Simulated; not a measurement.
# Cs2Zn4Br6, r2SCAN: a self-consistent calculation at fixed positions

Program: an electronic-structure code (development build), plane waves with its own PAW datasets. The cell is a known structure type with other elements put in, at an estimated volume. It was generated, and needn't be a real material.

## Input

Lengths are in Å, energies in eV and positions fractional. Keys for the starting density, mixing and convergence are left out.

```yaml
crystal:
  lattice:
    - [4.964103, 6.199305, 0.0]
    - [4.964103, -6.199305, 0.0]
    - [0.0, 0.0, -5.738968]
  atoms:
    - { symbol: Cs, position: [0.6722, 0.3278, 0.75] }
    - { symbol: Cs, position: [0.3278, 0.6722, 0.25] }
    - { symbol: Zn, position: [0.851, 0.851, 0.0] }
    - { symbol: Zn, position: [0.149, 0.149, 0.5] }
    - { symbol: Zn, position: [0.149, 0.149, 0.0] }
    - { symbol: Zn, position: [0.851, 0.851, 0.5] }
    - { symbol: Br, position: [0.1204, 0.8796, 0.75] }
    - { symbol: Br, position: [0.8796, 0.1204, 0.25] }
    - { symbol: Br, position: [0.598, 0.836, 0.75] }
    - { symbol: Br, position: [0.402, 0.164, 0.25] }
    - { symbol: Br, position: [0.836, 0.598, 0.25] }
    - { symbol: Br, position: [0.164, 0.402, 0.75] }
kpoints:
  mp_grid: { grid: [3, 3, 3], shift: [0.5, 0.5, 0.0] }
magnetization:
  spin_polarized: false
scf:
  occupations: { method: fermi_dirac, width: 0.0179 }
  lower_state_search: "off"
hamiltonian:
  pseudopotentials: { kind: paw }
  xc: r2scan
basis:
  ecutwfc: 500
```

## Result

- Free energy: -41437.1503 eV per cell, -3453.0959 eV per atom (its zero depends on the PAW datasets)
- Energy extrapolated to zero smearing: -41437.1444 eV per cell
- Valence electrons: 108
- k-points at the start of the run: 8
- Spin: not polarised

Electrons near each atom are the smooth valence density's integral over a sphere (radii in Å: Cs 1.40, Zn 1.40, Br 1.40). The spheres may overlap, only waves up to 11 Å⁻¹ are summed, and the values aren't ionic charges.

| Atom | Electrons |
|---|---|
| Cs 1 | 6.68 |
| Cs 2 | 6.68 |
| Zn 3 | 11.33 |
| Zn 4 | 11.33 |
| Zn 5 | 11.33 |
| Zn 6 | 11.33 |
| Br 7 | 6.26 |
| Br 8 | 6.26 |
| Br 9 | 6.19 |
| Br 10 | 6.19 |
| Br 11 | 6.19 |
| Br 12 | 6.19 |

Long-wave Fourier components of the smooth valence density, as its integral over the cell times exp(-iG·r), in electrons:

| h k l | d, Å | Re | Im |
|---|---|---|---|
| 1 0 0 | 7.750 | 24.9 | 0.00 |
| 0 1 0 | 7.750 | 24.9 | 0.00 |
| 1 -1 0 | 6.199 | 38.1 | 0.00 |
| 1 1 0 | 4.964 | -9.23 | 0.00 |
| 0 1 1 | 4.612 | 0.07 | 0.00 |
| 0 1 -1 | 4.612 | -0.07 | 0.00 |
| 1 0 1 | 4.612 | -0.07 | 0.00 |
| 1 0 -1 | 4.612 | 0.07 | 0.00 |
| 1 -1 1 | 4.211 | -0.98 | 0.00 |
| 1 -1 -1 | 4.211 | 0.98 | 0.00 |
| 2 0 0 | 3.875 | -16.9 | 0.00 |
| 0 2 0 | 3.875 | -16.9 | 0.00 |
| 2 -1 0 | 3.816 | 28.1 | 0.00 |
| 1 -2 0 | 3.816 | 28.1 | 0.00 |

This state isn't known to be the ground state.
